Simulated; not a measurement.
# Zr2In4, LDA: a self-consistent calculation at fixed positions

Program: an electronic-structure code (development build), plane waves with its own PAW datasets. The cell is a known structure type with other elements put in, then strained and with its atoms displaced. It was generated, and needn't be a real material.

## Input

Lengths are in Å, energies in eV and positions fractional. Keys for the starting density, mixing and convergence are left out.

```yaml
crystal:
  lattice:
    - [0.041579, 4.237648, 4.238804]
    - [4.262323, -0.082225, 4.362608]
    - [4.194218, 4.293348, -0.01412]
  atoms:
    - { symbol: Zr, position: [0.042756, 0.975978, 0.031173] }
    - { symbol: Zr, position: [0.256872, 0.315301, 0.195822] }
    - { symbol: In, position: [0.722279, 0.627582, 0.592665] }
    - { symbol: In, position: [0.130875, 0.650461, 0.61478] }
    - { symbol: In, position: [0.617722, 0.715996, 0.002211] }
    - { symbol: In, position: [0.665617, 0.092873, 0.622037] }
kpoints:
  mp_grid: { grid: [4, 4, 4], shift: [0.0, 0.0, 0.0] }
magnetization:
  spin_polarized: false
scf:
  occupations: { method: fermi_dirac, width: 0.1098 }
  lower_state_search: "off"
hamiltonian:
  pseudopotentials: { kind: paw }
  xc: lda
basis:
  ecutwfc: 420
```

## Result

- Free energy: -29980.0592 eV per cell, -4996.6765 eV per atom (its zero depends on the PAW datasets)
- Energy extrapolated to zero smearing: -29979.9922 eV per cell
- Valence electrons: 76
- k-points at the start of the run: 36
- Spin: not polarised

Electrons near each atom are the smooth valence density's integral over a sphere (radii in Å: Zr 1.40, In 1.40). The spheres may overlap, only waves up to 11 Å⁻¹ are summed, and the values aren't ionic charges.

| Atom | Electrons |
|---|---|
| Zr 1 | 9.82 |
| Zr 2 | 9.74 |
| In 3 | 11.72 |
| In 4 | 11.62 |
| In 5 | 11.86 |
| In 6 | 11.72 |

Long-wave Fourier components of the smooth valence density, as its integral over the cell times exp(-iG·r), in electrons:

| h k l | d, Å | Re | Im |
|---|---|---|---|
| 0 1 0 | 5.039 | -1.61 | 13.6 |
| 0 0 1 | 4.932 | -1.82 | 9.39 |
| 1 1 1 | 4.914 | -1.98 | -12.5 |
| 1 0 0 | 4.849 | 0.56 | 7.24 |
| 1 1 0 | 4.305 | -7.35 | 5.61 |
| 1 0 1 | 4.305 | -13.9 | -8.17 |
| 0 1 1 | 4.206 | -3.09 | 0.00 |
| 0 1 -1 | 3.094 | 15.8 | 0.73 |
| 1 2 1 | 3.048 | 11.0 | -6.58 |
| 1 -1 0 | 3.017 | 8.80 | 2.27 |
| 1 1 2 | 3.000 | 14.5 | -7.00 |
| 2 1 1 | 2.997 | 13.7 | 3.69 |
| 1 0 -1 | 2.971 | 10.4 | -4.32 |
| 1 2 0 | 2.634 | 19.4 | 4.78 |

This state isn't known to be the ground state.
